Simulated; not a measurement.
# Li8Pt4, PBE: a self-consistent calculation at fixed positions

Program: an electronic-structure code (development build), plane waves with its own PAW datasets. The cell is strained, with displaced atoms. It was generated, and needn't be a real material.

## Input

Lengths are in Å, energies in eV and positions fractional. Keys for the starting density, mixing and convergence are left out.

```yaml
crystal:
  lattice:
    - [6.283328, 3.600402, -0.012145]
    - [-2.094212, 3.600002, 0.001214]
    - [-0.008445, -0.003103, 5.269117]
  atoms:
    - { symbol: Li, position: [0.181935, 0.53287, 0.239618] }
    - { symbol: Li, position: [0.16244, 0.50273, 0.7646] }
    - { symbol: Li, position: [0.672313, 0.984088, 0.276634] }
    - { symbol: Li, position: [0.668611, 0.973324, 0.71852] }
    - { symbol: Li, position: [0.335776, 0.046718, 0.249996] }
    - { symbol: Li, position: [0.316276, 0.019253, 0.724613] }
    - { symbol: Li, position: [0.855035, 0.53412, 0.254288] }
    - { symbol: Li, position: [0.825443, 0.456478, 0.713095] }
    - { symbol: Pt, position: [0.004997, 0.017268, 0.02171] }
    - { symbol: Pt, position: [0.026149, 0.98849, 0.512385] }
    - { symbol: Pt, position: [0.496463, 0.485472, 0.982024] }
    - { symbol: Pt, position: [0.476684, 0.485972, 0.489602] }
kpoints:
  mp_grid: { grid: [3, 4, 4], shift: [0.5, 0.5, 0.5] }
magnetization:
  spin_polarized: false
scf:
  occupations: { method: fermi_dirac }
  lower_state_search: "off"
hamiltonian:
  pseudopotentials: { kind: paw }
  xc: pbe
basis:
  ecutwfc: 420
```

## Result

- Free energy: -51735.2853 eV per cell, -4311.2738 eV per atom (its zero depends on the PAW datasets)
- Energy extrapolated to zero smearing: -51735.2036 eV per cell
- Valence electrons: 96
- k-points at the start of the run: 24
- Spin: not polarised

Electrons near each atom are the smooth valence density's integral over a sphere (radii in Å: Li 1.40, Pt 1.40). The spheres may overlap, only waves up to 11 Å⁻¹ are summed, and the values aren't ionic charges.

| Atom | Electrons |
|---|---|
| Li 1 | 3.16 |
| Li 2 | 3.10 |
| Li 3 | 2.89 |
| Li 4 | 2.90 |
| Li 5 | 3.19 |
| Li 6 | 3.21 |
| Li 7 | 2.97 |
| Li 8 | 2.92 |
| Pt 9 | 17.03 |
| Pt 10 | 17.07 |
| Pt 11 | 17.00 |
| Pt 12 | 17.06 |

Long-wave Fourier components of the smooth valence density, as its integral over the cell times exp(-iG·r), in electrons:

| h k l | d, Å | Re | Im |
|---|---|---|---|
| 1 0 0 | 7.242 | 0.30 | -6.29 |
| 0 0 1 | 5.269 | -1.68 | -0.28 |
| 1 0 -1 | 4.267 | 0.58 | 3.78 |
| 1 0 1 | 4.254 | 0.28 | 0.96 |
| 0 1 0 | 4.165 | 0.03 | -2.94 |
| 2 0 0 | 3.621 | 40.7 | -0.49 |
| 1 -1 0 | 3.620 | 42.9 | -2.26 |
| 1 1 0 | 3.600 | 41.2 | 2.09 |
| 0 1 1 | 3.268 | -0.24 | -3.23 |
| 0 1 -1 | 3.266 | -1.53 | -0.90 |
| 2 0 -1 | 2.989 | 0.33 | 0.51 |
| 1 -1 -1 | 2.987 | 0.68 | 2.73 |
| 1 -1 1 | 2.981 | 0.58 | 1.79 |
| 2 0 1 | 2.979 | 2.80 | -0.74 |

This state isn't known to be the ground state.
